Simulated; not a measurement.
# Ru2USi2, r2SCAN: a self-consistent calculation at fixed positions

Program: an electronic-structure code (development build), plane waves with its own PAW datasets. The cell matches entry 1538712 of the Crystallography Open Database, at 1.048 times its volume per atom.

## Input

Lengths are in Å, energies in eV and positions fractional. Keys for the starting density, mixing and convergence are left out.

```yaml
crystal:
  lattice:
    - [-2.09676036, 2.09676036, 4.86231058]
    - [2.09676036, -2.09676036, 4.86231058]
    - [2.09676036, 2.09676036, -4.86231058]
  atoms:
    - { symbol: Ru, position: [0.75, 0.25, 0.5] }
    - { symbol: Ru, position: [0.25, 0.75, 0.5] }
    - { symbol: U, position: [0.0, 0.0, 0.0] }
    - { symbol: Si, position: [0.371, 0.371, 0.0] }
    - { symbol: Si, position: [0.629, 0.629, 0.0] }
kpoints:
  mp_grid: { grid: [5, 5, 6], shift: [0.5, 0.5, 0.0] }
magnetization:
  spin_polarized: true
scf:
  occupations: { method: fermi_dirac }
hamiltonian:
  pseudopotentials: { kind: paw }
  xc: r2scan
basis:
  ecutwfc: 500
```

## Result

- Free energy: -27162.7490 eV per cell, -5432.5498 eV per atom (its zero depends on the PAW datasets)
- Energy extrapolated to zero smearing: -27162.7029 eV per cell
- Valence electrons: 54
- k-points at the start of the run: 48
- Spin: collinear
- Total spin moment of the cell: about 2.4 μB

Electrons near each atom are the smooth valence density's integral over a sphere (radii in Å: Ru 1.40, U 1.40, Si 1.40). The spheres may overlap, only waves up to 11 Å⁻¹ are summed, and the values aren't ionic charges. The spin moments are the program's own, from other spheres that don't overlap.

| Atom | Electrons | Spin moment, μB |
|---|---|---|
| Ru 1 | 15.45 | -0.12 |
| Ru 2 | 15.45 | -0.12 |
| U 3 | 10.79 | 2.31 |
| Si 4 | 3.92 | -0.01 |
| Si 5 | 3.92 | -0.01 |

Long-wave Fourier components of the smooth valence density, as the integral over the cell of the density times exp(-iG·r), in electrons:

| h k l | d, Å | Re | Im |
|---|---|---|---|
| 1 1 -1 | 4.862 | -17.0 | 0.00 |
| 0 1 0 | 3.851 | 5.10 | 0.00 |
| 0 1 -1 | 3.851 | 5.10 | 0.00 |
| 1 0 0 | 3.851 | 5.10 | 0.00 |
| 1 0 -1 | 3.851 | 5.10 | 0.00 |
| 0 0 1 | 2.965 | -11.8 | 0.00 |
| 1 -1 0 | 2.965 | -11.8 | 0.00 |
| 1 2 -2 | 2.565 | 5.00 | 0.00 |
| 1 2 -1 | 2.565 | 5.00 | 0.00 |
| 2 1 -2 | 2.565 | 5.00 | 0.00 |
| 2 1 -1 | 2.565 | 5.00 | 0.00 |
| 0 2 -1 | 2.532 | 20.0 | 0.00 |
| 1 1 0 | 2.532 | 20.0 | 0.00 |
| 1 1 -2 | 2.532 | 20.0 | 0.00 |

This state isn't known to be the ground state. An open f shell has many self-consistent states, and a run often ends in a higher one.
